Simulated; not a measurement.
# Bi2EuISO3, r2SCAN +U: a self-consistent calculation at fixed positions

Program: an electronic-structure code (development build), plane waves with its own PAW datasets. The cell is a crystal's, with a point defect. It was generated, and needn't be a real material.

## Input

Lengths are in Å, energies in eV and positions fractional. Keys for the starting density, mixing and convergence are left out.

```yaml
crystal:
  lattice:
    - [3.969052, 0.016653, -0.018395]
    - [0.016653, 4.073487, -0.016408]
    - [-0.044826, -0.039983, 10.157703]
  atoms:
    - { symbol: Bi, position: [0.473158, 0.581022, 0.743385] }
    - { symbol: Bi, position: [0.506747, 0.530589, 0.258713] }
    - { symbol: Eu, position: [0.013751, 0.024068, 0.01007] }
    - { symbol: I, position: [0.003679, 0.926765, 0.522943] }
    - { symbol: S, position: [0.504824, 0.031133, 0.872691] }
    - { symbol: O, position: [0.033912, 0.527282, 0.866459] }
    - { symbol: O, position: [0.498335, 0.953038, 0.135236] }
    - { symbol: O, position: [0.983877, 0.518034, 0.145845] }
kpoints:
  mp_grid: { grid: [5, 5, 2], shift: [0.0, 0.0, 0.0] }
magnetization:
  spin_polarized: true
scf:
  occupations: { method: fermi_dirac }
hamiltonian:
  pseudopotentials: { kind: paw }
  xc: r2scan
  hubbard:
    projectors: all-electron-ortho-atomic
    sites: [{ species: Eu, l: f, u_eff: 3.21 }]
basis:
  ecutwfc: 500
```

## Result

- Free energy: -43743.2867 eV per cell, -5467.9108 eV per atom (its zero depends on the PAW datasets)
- Energy extrapolated to zero smearing: -43743.2863 eV per cell
- Valence electrons: 88
- k-points at the start of the run: 26
- Spin: collinear
- Total spin moment of the cell: about 6.0 μB

Electrons near each atom are the smooth valence density's integral over a sphere (radii in Å: Bi 1.40, Eu 1.40, I 1.40, S 1.32, O 0.95). The spheres may overlap, only waves up to 11 Å⁻¹ are summed, and the values aren't ionic charges. The spin moments are the program's own, from other spheres that don't overlap.

| Atom | Electrons | Spin moment, μB |
|---|---|---|
| Bi 1 | 12.92 | 0.00 |
| Bi 2 | 12.63 | 0.00 |
| Eu 3 | 14.90 | 5.95 |
| I 4 | 15.13 | 0.00 |
| S 5 | 5.95 | -0.04 |
| O 6 | 5.68 | -0.05 |
| O 7 | 5.70 | -0.03 |
| O 8 | 5.67 | -0.02 |

Eigenvalues of the Hubbard occupation matrices (spin up; spin down):

- Eu 3 4f: 0.14 1.00 1.00 1.00 1.00 1.00 1.00; 0.00 0.01 0.01 0.01 0.01 0.01 0.03

Long-wave Fourier components of the smooth valence density, as its integral over the cell times exp(-iG·r), in electrons:

| h k l | d, Å | Re | Im |
|---|---|---|---|
| 0 0 1 | 10.157 | 13.9 | 0.69 |
| 0 0 2 | 5.079 | 0.99 | -6.07 |
| 0 1 0 | 4.073 | 2.92 | 12.9 |
| 1 0 0 | 3.969 | 5.71 | -3.06 |
| 0 1 -1 | 3.791 | 3.21 | -6.90 |
| 0 1 1 | 3.770 | -1.39 | -4.83 |
| 1 0 -1 | 3.708 | -1.98 | -2.97 |
| 1 0 1 | 3.685 | 4.03 | 0.94 |
| 0 0 3 | 3.386 | -12.1 | 3.12 |
| 0 1 -2 | 3.190 | 32.5 | 3.00 |
| 0 1 2 | 3.165 | 38.2 | -8.73 |
| 1 0 -2 | 3.141 | 34.2 | 2.59 |
| 1 0 2 | 3.114 | 35.9 | -2.74 |
| 1 1 0 | 2.854 | 16.8 | -1.35 |

This state isn't known to be the ground state.
